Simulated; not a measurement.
# Sb2Pr6, r2SCAN: a self-consistent calculation at fixed positions

Program: an electronic-structure code (development build), plane waves with its own PAW datasets. The cell is a slab in vacuum. It was generated, and needn't be a real material.

## Input

Lengths are in Å, energies in eV and positions fractional. Keys for the starting density, mixing and convergence are left out.

```yaml
crystal:
  lattice:
    - [5.073725, 0.0, 0.0]
    - [0.104241, -5.046486, 0.0]
    - [0.0, 0.0, 25.690697]
  atoms:
    - { symbol: Sb, position: [0.001822, 0.994735, 0.144871] }
    - { symbol: Sb, position: [0.020946, 0.975452, 0.338249] }
    - { symbol: Pr, position: [0.010778, 0.494663, 0.044926] }
    - { symbol: Pr, position: [0.008118, 0.471525, 0.239509] }
    - { symbol: Pr, position: [0.514268, 0.483164, 0.144959] }
    - { symbol: Pr, position: [0.511267, 0.474075, 0.33534] }
    - { symbol: Pr, position: [0.498746, 0.992611, 0.048381] }
    - { symbol: Pr, position: [0.49903, 0.970999, 0.241672] }
kpoints:
  mp_grid: { grid: [4, 4, 1], shift: [0.0, 0.0, 0.0] }
magnetization:
  spin_polarized: false
scf:
  occupations: { method: fermi_dirac }
  lower_state_search: standard
hamiltonian:
  pseudopotentials: { kind: paw }
  xc: r2scan
basis:
  ecutwfc: 500
```

## Result

- Free energy: -54684.5051 eV per cell, -6835.5631 eV per atom (its zero depends on the PAW datasets)
- Energy extrapolated to zero smearing: -54683.6813 eV per cell
- Valence electrons: 108
- k-points at the start of the run: 10
- Spin: not polarised

Electrons near each atom are the smooth valence density's integral over a sphere (radii in Å: Sb 1.40, Pr 1.40). The spheres may overlap, only waves up to 11 Å⁻¹ are summed, and the values aren't ionic charges.

| Atom | Electrons |
|---|---|
| Sb 1 | 13.09 |
| Sb 2 | 13.07 |
| Pr 3 | 10.41 |
| Pr 4 | 10.46 |
| Pr 5 | 10.46 |
| Pr 6 | 10.37 |
| Pr 7 | 10.42 |
| Pr 8 | 10.46 |

Long-wave Fourier components of the smooth valence density, as its integral over the cell times exp(-iG·r), in electrons:

| h k l | d, Å | Re | Im |
|---|---|---|---|
| 0 0 1 | 25.691 | 28.7 | -78.6 |
| 0 0 2 | 12.845 | -23.0 | -18.8 |
| 0 0 3 | 8.564 | 12.5 | -6.92 |
| 0 0 4 | 6.423 | -5.82 | -22.6 |
| 0 0 5 | 5.138 | -4.92 | 4.32 |
| 1 0 0 | 5.073 | 5.83 | -1.51 |
| 0 1 0 | 5.046 | 5.95 | -0.04 |
| 1 0 1 | 4.977 | -0.92 | -4.25 |
| 1 0 -1 | 4.977 | 1.06 | 4.74 |
| 0 1 1 | 4.952 | -0.34 | -5.47 |
| 0 1 -1 | 4.952 | -0.19 | 4.45 |
| 1 0 2 | 4.718 | -0.32 | 0.37 |
| 1 0 -2 | 4.718 | -2.48 | -0.04 |
| 0 1 2 | 4.697 | -2.80 | 0.17 |

This state isn't known to be the ground state.
